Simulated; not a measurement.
# Ca2Cu2F8, r2SCAN: a self-consistent calculation at fixed positions

Program: an electronic-structure code (development build), plane waves with its own PAW datasets. The cell matches entry 1534090 of the Crystallography Open Database, at 0.978 times its volume per atom.

## Input

Lengths are in Å, energies in eV and positions fractional. Keys for the starting density, mixing and convergence are left out.

```yaml
crystal:
  lattice:
    - [0.0, 5.336805, 0.0]
    - [5.336805, 0.0, 0.0]
    - [2.668402, 2.668402, -5.121427]
  atoms:
    - { symbol: Ca, position: [0.25, 0.25, 0.5] }
    - { symbol: Ca, position: [0.75, 0.75, 0.5] }
    - { symbol: Cu, position: [0.5, 0.0, 0.0] }
    - { symbol: Cu, position: [0.0, 0.5, 0.0] }
    - { symbol: F, position: [0.8038, 0.3038, 0.7438] }
    - { symbol: F, position: [0.3038, 0.4524, 0.7438] }
    - { symbol: F, position: [0.4524, 0.9524, 0.7438] }
    - { symbol: F, position: [0.9524, 0.8038, 0.7438] }
    - { symbol: F, position: [0.6962, 0.5476, 0.2562] }
    - { symbol: F, position: [0.1962, 0.6962, 0.2562] }
    - { symbol: F, position: [0.0476, 0.1962, 0.2562] }
    - { symbol: F, position: [0.5476, 0.0476, 0.2562] }
kpoints:
  mp_grid: { grid: [4, 4, 4], shift: [0.0, 0.0, 0.0] }
magnetization:
  spin_polarized: false
scf:
  occupations: { method: fermi_dirac }
  lower_state_search: "off"
hamiltonian:
  pseudopotentials: { kind: paw }
  xc: r2scan
basis:
  ecutwfc: 500
```

## Result

- Free energy: -23396.2221 eV per cell, -1949.6852 eV per atom (its zero depends on the PAW datasets)
- Energy extrapolated to zero smearing: -23396.0976 eV per cell
- Valence electrons: 114
- k-points at the start of the run: 13
- Spin: not polarised

Electrons near each atom are the smooth valence density's integral over a sphere (radii in Å: Ca 1.40, Cu 1.40, F 0.96). The spheres may overlap, only waves up to 11 Å⁻¹ are summed, and the values aren't ionic charges.

| Atom | Electrons |
|---|---|
| Ca 1 | 8.58 |
| Ca 2 | 8.58 |
| Cu 3 | 19.25 |
| Cu 4 | 19.25 |
| F 5 | 6.76 |
| F 6 | 6.76 |
| F 7 | 6.76 |
| F 8 | 6.76 |
| F 9 | 6.76 |
| F 10 | 6.76 |
| F 11 | 6.76 |
| F 12 | 6.76 |

Long-wave Fourier components of the smooth valence density, as its integral over the cell times exp(-iG·r), in electrons:

| h k l | d, Å | Re | Im |
|---|---|---|---|
| 0 0 1 | 5.121 | 16.3 | 0.00 |
| 1 1 1 | 3.774 | -28.0 | 0.00 |
| 1 -1 0 | 3.774 | -28.0 | 0.00 |
| 1 1 0 | 3.038 | -40.0 | 0.00 |
| 1 -1 1 | 3.038 | -40.0 | 0.00 |
| 1 -1 -1 | 3.038 | -40.0 | 0.00 |
| 1 1 2 | 3.038 | -40.0 | 0.00 |
| 0 2 1 | 2.668 | 12.9 | 0.00 |
| 2 0 1 | 2.668 | 12.9 | 0.00 |
| 0 0 2 | 2.561 | -3.38 | 0.00 |
| 0 2 2 | 2.366 | 17.4 | 0.00 |
| 2 0 2 | 2.366 | 17.4 | 0.00 |
| 0 2 0 | 2.366 | 17.4 | 0.00 |
| 2 0 0 | 2.366 | 17.4 | 0.00 |

This state isn't known to be the ground state.
